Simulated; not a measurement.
# Re2Al2B2, a composed functional: a self-consistent calculation at fixed positions

Program: an electronic-structure code (development build), plane waves with its own PAW datasets. The cell is a known structure type with other elements put in, at an estimated volume. It was generated, and needn't be a real material.

## Input

Lengths are in Å, energies in eV and positions fractional. Keys for the starting density, mixing and convergence are left out.

```yaml
crystal:
  lattice:
    - [3.157537, 0.0, 0.0]
    - [1.578769, -6.857259, 0.0]
    - [0.0, 0.0, -3.059308]
  atoms:
    - { symbol: Re, position: [0.91002, 0.17996, 0.75] }
    - { symbol: Re, position: [0.08998, 0.82004, 0.25] }
    - { symbol: Al, position: [0.30058, 0.39884, 0.25] }
    - { symbol: Al, position: [0.69942, 0.60116, 0.75] }
    - { symbol: B, position: [0.4645, 0.071, 0.25] }
    - { symbol: B, position: [0.5355, 0.929, 0.75] }
kpoints:
  mp_grid: { grid: [6, 3, 6], shift: [0.5, 0.5, 0.0] }
magnetization:
  spin_polarized: false
scf:
  occupations: { method: fermi_dirac }
  lower_state_search: "off"
hamiltonian:
  pseudopotentials: { kind: paw }
  xc: { exchange: { rpbe: 0.75, rpw86: 0.25 }, correlation: lda }
basis:
  ecutwfc: 420
```

## Result

- Free energy: -23399.6339 eV per cell, -3899.9390 eV per atom (its zero depends on the PAW datasets)
- Energy extrapolated to zero smearing: -23399.5857 eV per cell
- Valence electrons: 42
- k-points at the start of the run: 36
- Spin: not polarised

Electrons near each atom are the smooth valence density's integral over a sphere (radii in Å: Re 1.40, Al 1.40, B 1.15). The spheres may overlap, only waves up to 11 Å⁻¹ are summed, and the values aren't ionic charges.

| Atom | Electrons |
|---|---|
| Re 1 | 14.06 |
| Re 2 | 14.06 |
| Al 3 | 2.71 |
| Al 4 | 2.71 |
| B 5 | 3.45 |
| B 6 | 3.45 |

Long-wave Fourier components of the smooth valence density, as its integral over the cell times exp(-iG·r), in electrons:

| h k l | d, Å | Re | Im |
|---|---|---|---|
| 0 1 0 | 6.857 | 12.3 | 0.00 |
| 0 2 0 | 3.429 | -9.44 | 0.00 |
| 1 1 0 | 3.077 | 11.2 | 0.00 |
| 1 0 0 | 3.077 | 11.2 | 0.00 |
| 0 1 1 | 2.794 | 12.3 | 0.00 |
| 0 1 -1 | 2.794 | -12.3 | 0.00 |
| 1 2 0 | 2.598 | -3.19 | 0.00 |
| 1 -1 0 | 2.598 | -3.19 | 0.00 |
| 0 3 0 | 2.286 | -10.6 | 0.00 |
| 0 2 1 | 2.283 | 7.53 | 0.00 |
| 0 2 -1 | 2.283 | -7.53 | 0.00 |
| 1 1 1 | 2.170 | 5.93 | 0.00 |
| 1 1 -1 | 2.170 | -5.93 | 0.00 |
| 1 0 1 | 2.170 | -5.93 | 0.00 |

This state isn't known to be the ground state.
